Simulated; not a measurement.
# Sn2Se8Ag4Y2, a composed functional: a self-consistent calculation at fixed positions

Program: an electronic-structure code (development build), plane waves with its own PAW datasets. The cell is a slab in vacuum. It was generated, and needn't be a real material.

## Input

Lengths are in Å, energies in eV and positions fractional. Keys for the starting density, mixing and convergence are left out.

```yaml
crystal:
  lattice:
    - [5.988714, 0.0, 0.0]
    - [3.041072, 6.779925, 0.0]
    - [0.0, 0.0, 27.13804742]
  atoms:
    - { symbol: Sn, position: [0.375361, 0.260731, 0.43390609] }
    - { symbol: Sn, position: [0.27448, 0.63658, 0.62463948] }
    - { symbol: Se, position: [0.995427, 0.572041, 0.45999686] }
    - { symbol: Se, position: [0.847294, 0.924192, 0.65943948] }
    - { symbol: Se, position: [0.87121, 0.77205, 0.3132134] }
    - { symbol: Se, position: [0.689198, 0.175572, 0.51018632] }
    - { symbol: Se, position: [0.603929, 0.392956, 0.35999597] }
    - { symbol: Se, position: [0.444343, 0.75022, 0.5530655] }
    - { symbol: Se, position: [0.27904, 0.939523, 0.41014469] }
    - { symbol: Se, position: [0.148242, 0.348043, 0.61062259] }
    - { symbol: Ag, position: [0.686222, 0.676689, 0.3890688] }
    - { symbol: Ag, position: [0.538282, 0.058851, 0.57559168] }
    - { symbol: Ag, position: [0.146623, 0.847677, 0.48596085] }
    - { symbol: Ag, position: [0.984774, 0.219656, 0.6867866] }
    - { symbol: "Y", position: [0.971559, 0.040157, 0.34058919] }
    - { symbol: "Y", position: [0.814818, 0.458567, 0.52820846] }
kpoints:
  mp_grid: { grid: [4, 3, 1], shift: [0.5, 0.5, 0.0] }
magnetization:
  spin_polarized: false
scf:
  occupations: { method: fermi_dirac }
  lower_state_search: "off"
hamiltonian:
  pseudopotentials: { kind: paw }
  xc:
    exchange: { pbe: { weight: 1.0, kappa: 0.997, mu: 0.2149 } }
    correlation: pbesol
efield:
  axis: 3
  dipole_correction: true
  amplitude: -0.245
basis:
  ecutwfc: 420
```

## Result

- Free energy: -93980.3912 eV per cell, -5873.7745 eV per atom (its zero depends on the PAW datasets)
- Energy extrapolated to zero smearing: -93980.2991 eV per cell
- Valence electrons: 254
- k-points at the start of the run: 6
- Spin: not polarised

Electrons near each atom are the smooth valence density's integral over a sphere (radii in Å: Sn 1.40, Se 1.40, Ag 1.40, Y 1.40). The spheres may overlap, only waves up to 11 Å⁻¹ are summed, and the values aren't ionic charges.

| Atom | Electrons |
|---|---|
| Sn 1 | 12.14 |
| Sn 2 | 12.23 |
| Se 3 | 15.28 |
| Se 4 | 14.86 |
| Se 5 | 15.12 |
| Se 6 | 15.28 |
| Se 7 | 15.04 |
| Se 8 | 15.36 |
| Se 9 | 15.29 |
| Se 10 | 15.10 |
| Ag 11 | 18.21 |
| Ag 12 | 18.16 |
| Ag 13 | 18.17 |
| Ag 14 | 17.87 |
| Y 15 | 9.11 |
| Y 16 | 9.19 |

Long-wave Fourier components of the smooth valence density, as its integral over the cell times exp(-iG·r), in electrons:

| h k l | d, Å | Re | Im |
|---|---|---|---|
| 0 0 1 | 27.138 | -193 | -0.26 |
| 0 0 2 | 13.569 | 64.4 | 2.39 |
| 0 0 3 | 9.046 | 29.8 | -4.82 |
| 0 0 4 | 6.785 | -39.4 | 3.85 |
| 0 1 0 | 6.780 | 15.0 | 12.9 |
| 0 1 1 | 6.578 | 17.1 | -2.17 |
| 0 1 -1 | 6.578 | -34.5 | -21.1 |
| 0 1 2 | 6.065 | -25.1 | -3.17 |
| 0 1 -2 | 6.065 | 21.0 | 19.5 |
| 1 1 0 | 5.492 | 3.31 | 2.17 |
| 1 0 0 | 5.464 | 13.5 | 11.5 |
| 0 0 5 | 5.428 | 1.06 | 1.41 |
| 0 1 3 | 5.425 | 2.63 | 2.33 |
| 0 1 -3 | 5.425 | 2.97 | -8.97 |

This state isn't known to be the ground state.
